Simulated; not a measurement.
# Rh3In3Ho3, r2SCAN: a self-consistent calculation at fixed positions

Program: an electronic-structure code (development build), plane waves with its own PAW datasets. The cell is a crystal's, with a point defect. It was generated, and needn't be a real material.

## Input

Lengths are in Å, energies in eV and positions fractional. Keys for the starting density, mixing and convergence are left out.

```yaml
crystal:
  lattice:
    - [7.880567, -0.03452, -0.025082]
    - [-3.970179, 6.376641, 0.161835]
    - [-0.012947, 0.08899, 3.835441]
  atoms:
    - { symbol: Rh, position: [0.329251, 0.665051, 0.003993] }
    - { symbol: Rh, position: [0.66578, 0.332023, 0.994226] }
    - { symbol: In, position: [0.415086, 0.005751, 0.489544] }
    - { symbol: Ho, position: [0.592433, 0.594484, 0.500345] }
    - { symbol: Ho, position: [0.998511, 0.401794, 0.504248] }
    - { symbol: Ho, position: [0.740452, 0.00267, 0.996376] }
    - { symbol: In, position: [0.258514, 0.258492, 0.985538] }
    - { symbol: In, position: [0.994599, 0.740123, 0.002324] }
    - { symbol: Rh, position: [0.999059, 0.009496, 0.489481] }
kpoints:
  mp_grid: { grid: [3, 3, 5], shift: [0.5, 0.0, 0.0] }
magnetization:
  spin_polarized: false
scf:
  occupations: { method: fermi_dirac }
  lower_state_search: standard
hamiltonian:
  pseudopotentials: { kind: paw }
  xc: r2scan
basis:
  ecutwfc: 500
```

## Result

- Free energy: -70070.2327 eV per cell, -7785.5814 eV per atom (its zero depends on the PAW datasets)
- Energy extrapolated to zero smearing: -70069.6400 eV per cell
- Valence electrons: 153
- k-points at the start of the run: 23
- Spin: not polarised

Electrons near each atom are the smooth valence density's integral over a sphere (radii in Å: Rh 1.40, In 1.40, Ho 1.40). The spheres may overlap, only waves up to 11 Å⁻¹ are summed, and the values aren't ionic charges.

| Atom | Electrons |
|---|---|
| Rh 1 | 16.24 |
| Rh 2 | 16.27 |
| In 3 | 11.41 |
| Ho 4 | 18.95 |
| Ho 5 | 18.96 |
| Ho 6 | 19.13 |
| In 7 | 11.61 |
| In 8 | 11.56 |
| Rh 9 | 16.43 |

Long-wave Fourier components of the smooth valence density, as the integral over the cell of the density times exp(-iG·r), in electrons:

| h k l | d, Å | Re | Im |
|---|---|---|---|
| 1 -1 0 | 6.724 | 3.13 | 13.1 |
| 1 0 0 | 6.671 | 3.19 | 12.3 |
| 0 1 0 | 6.354 | -2.11 | -2.14 |
| 2 -1 0 | 3.940 | 0.58 | 6.52 |
| 0 0 1 | 3.832 | 6.28 | 0.20 |
| 1 -2 0 | 3.745 | 12.1 | -1.74 |
| 1 1 0 | 3.717 | 12.9 | -2.27 |
| 1 -1 -1 | 3.373 | -12.1 | 1.24 |
| 2 -2 0 | 3.362 | 9.00 | -5.95 |
| 0 1 1 | 3.351 | 7.38 | -0.47 |
| 1 0 1 | 3.351 | -12.0 | 2.16 |
| 2 0 0 | 3.335 | 9.49 | -6.18 |
| 1 0 -1 | 3.296 | -10.9 | 2.57 |
| 1 -1 1 | 3.287 | -12.5 | 1.38 |

This state isn't known to be the ground state. Spin polarisation was switched off, and a magnetic state may lie much lower.
